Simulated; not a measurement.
# Tl3La3Mg3, a composed functional: a self-consistent calculation at fixed positions

Program: an electronic-structure code (development build), plane waves with its own PAW datasets. The cell is a known structure type with other elements put in, at an estimated volume. It was generated, and needn't be a real material.

## Input

Lengths are in Å, energies in eV and positions fractional. Keys for the starting density, mixing and convergence are left out.

```yaml
crystal:
  lattice:
    - [3.82625, 6.627259, 0.0]
    - [-3.82625, 6.627259, 0.0]
    - [0.0, 0.0, 4.688877]
  atoms:
    - { symbol: Tl, position: [0.3333, 0.3334, 0.5] }
    - { symbol: Tl, position: [0.6667, 0.6666, 0.5] }
    - { symbol: La, position: [0.5712, 0.4288, 0.0] }
    - { symbol: La, position: [0.4288, 0.0, 0.0] }
    - { symbol: La, position: [0.0, 0.5712, 0.0] }
    - { symbol: Tl, position: [0.0, 0.0, 0.0] }
    - { symbol: Mg, position: [0.2442, 0.7558, 0.5] }
    - { symbol: Mg, position: [0.7558, 0.0, 0.5] }
    - { symbol: Mg, position: [0.0, 0.2442, 0.5] }
kpoints:
  mp_grid: { grid: [3, 3, 4], shift: [0.0, 0.0, 0.0] }
magnetization:
  spin_polarized: false
scf:
  occupations: { method: fermi_dirac }
  lower_state_search: "off"
hamiltonian:
  pseudopotentials: { kind: paw }
  xc: { exchange: r2scan, correlation: pbe }
basis:
  ecutwfc: 500
```

## Result

- Free energy: -58945.3373 eV per cell, -6549.4819 eV per atom (its zero depends on the PAW datasets)
- Energy extrapolated to zero smearing: -58945.2986 eV per cell
- Valence electrons: 102
- k-points at the start of the run: 12
- Spin: not polarised

Electrons near each atom are the smooth valence density's integral over a sphere (radii in Å: Tl 1.40, La 1.40, Mg 1.40). The spheres may overlap, only waves up to 11 Å⁻¹ are summed, and the values aren't ionic charges.

| Atom | Electrons |
|---|---|
| Tl 1 | 11.57 |
| Tl 2 | 11.57 |
| La 3 | 8.20 |
| La 4 | 8.20 |
| La 5 | 8.20 |
| Tl 6 | 11.49 |
| Mg 7 | 8.93 |
| Mg 8 | 8.93 |
| Mg 9 | 8.93 |

Long-wave Fourier components of the smooth valence density, as its integral over the cell times exp(-iG·r), in electrons:

| h k l | d, Å | Re | Im |
|---|---|---|---|
| 0 1 0 | 6.627 | 2.72 | 0.00 |
| 1 0 0 | 6.627 | 2.74 | 0.00 |
| 1 1 0 | 6.627 | 2.74 | 0.00 |
| 0 0 1 | 4.689 | -14.4 | 0.00 |
| 0 1 1 | 3.828 | 4.54 | 0.00 |
| 0 1 -1 | 3.828 | 4.54 | 0.00 |
| 1 0 1 | 3.828 | 4.54 | 0.00 |
| 1 0 -1 | 3.828 | 4.54 | 0.00 |
| 1 1 1 | 3.828 | 4.54 | 0.00 |
| 1 1 -1 | 3.828 | 4.54 | 0.00 |
| 1 -1 0 | 3.826 | 12.4 | 5.87 |
| 1 2 0 | 3.826 | 12.4 | 5.87 |
| 2 1 0 | 3.826 | 12.4 | -5.87 |
| 0 2 0 | 3.314 | 2.93 | 0.00 |

This state isn't known to be the ground state.
